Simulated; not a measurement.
# Br6TeRb2, a composed functional: a self-consistent calculation at fixed positions

Program: an electronic-structure code (development build), plane waves with its own PAW datasets. The cell is a known structure type with other elements put in, at an estimated volume. It was generated, and needn't be a real material.

## Input

Lengths are in Å, energies in eV and positions fractional. Keys for the starting density, mixing and convergence are left out.

```yaml
crystal:
  lattice:
    - [0.0, 5.34496, 5.34496]
    - [5.34496, 0.0, 5.34496]
    - [5.34496, 5.34496, 0.0]
  atoms:
    - { symbol: Br, position: [0.7514, 0.2486, 0.2486] }
    - { symbol: Br, position: [0.2486, 0.7514, 0.2486] }
    - { symbol: Br, position: [0.2486, 0.7514, 0.7514] }
    - { symbol: Br, position: [0.7514, 0.2486, 0.7514] }
    - { symbol: Br, position: [0.2486, 0.2486, 0.7514] }
    - { symbol: Br, position: [0.7514, 0.7514, 0.2486] }
    - { symbol: Te, position: [0.0, 0.0, 0.0] }
    - { symbol: Rb, position: [0.25, 0.25, 0.25] }
    - { symbol: Rb, position: [0.75, 0.75, 0.75] }
kpoints:
  mp_grid: { grid: [3, 3, 3], shift: [0.0, 0.0, 0.0] }
magnetization:
  spin_polarized: false
scf:
  occupations: { method: fermi_dirac }
  lower_state_search: "off"
hamiltonian:
  pseudopotentials: { kind: paw }
  xc: { exchange: r2scan, correlation: pbe }
basis:
  ecutwfc: 500
```

## Result

- Free energy: -30315.0217 eV per cell, -3368.3357 eV per atom (its zero depends on the PAW datasets)
- Energy extrapolated to zero smearing: -30315.0217 eV per cell
- Valence electrons: 76
- k-points at the start of the run: 4
- Spin: not polarised

Electrons near each atom are the smooth valence density's integral over a sphere (radii in Å: Br 1.40, Te 1.40, Rb 1.40). The spheres may overlap, only waves up to 11 Å⁻¹ are summed, and the values aren't ionic charges.

| Atom | Electrons |
|---|---|
| Br 1 | 6.12 |
| Br 2 | 6.12 |
| Br 3 | 6.12 |
| Br 4 | 6.12 |
| Br 5 | 6.12 |
| Br 6 | 6.12 |
| Te 7 | 13.85 |
| Rb 8 | 7.45 |
| Rb 9 | 7.45 |

Long-wave Fourier components of the smooth valence density, as its integral over the cell times exp(-iG·r), in electrons:

| h k l | d, Å | Re | Im |
|---|---|---|---|
| 0 0 1 | 6.172 | 13.8 | 0.00 |
| 0 1 0 | 6.172 | 13.8 | 0.00 |
| 1 0 0 | 6.172 | 13.8 | 0.00 |
| 1 1 1 | 6.172 | 13.8 | 0.00 |
| 0 1 1 | 5.345 | 10.2 | 0.00 |
| 1 0 1 | 5.345 | 10.2 | 0.00 |
| 1 1 0 | 5.345 | 10.2 | 0.00 |
| 0 1 -1 | 3.780 | 13.2 | 0.00 |
| 1 0 -1 | 3.780 | 13.2 | 0.00 |
| 1 1 2 | 3.780 | 13.2 | 0.00 |
| 1 2 1 | 3.780 | 13.2 | 0.00 |
| 1 -1 0 | 3.780 | 13.2 | 0.00 |
| 2 1 1 | 3.780 | 13.2 | 0.00 |
| 0 1 2 | 3.223 | 9.68 | 0.00 |

This state isn't known to be the ground state.
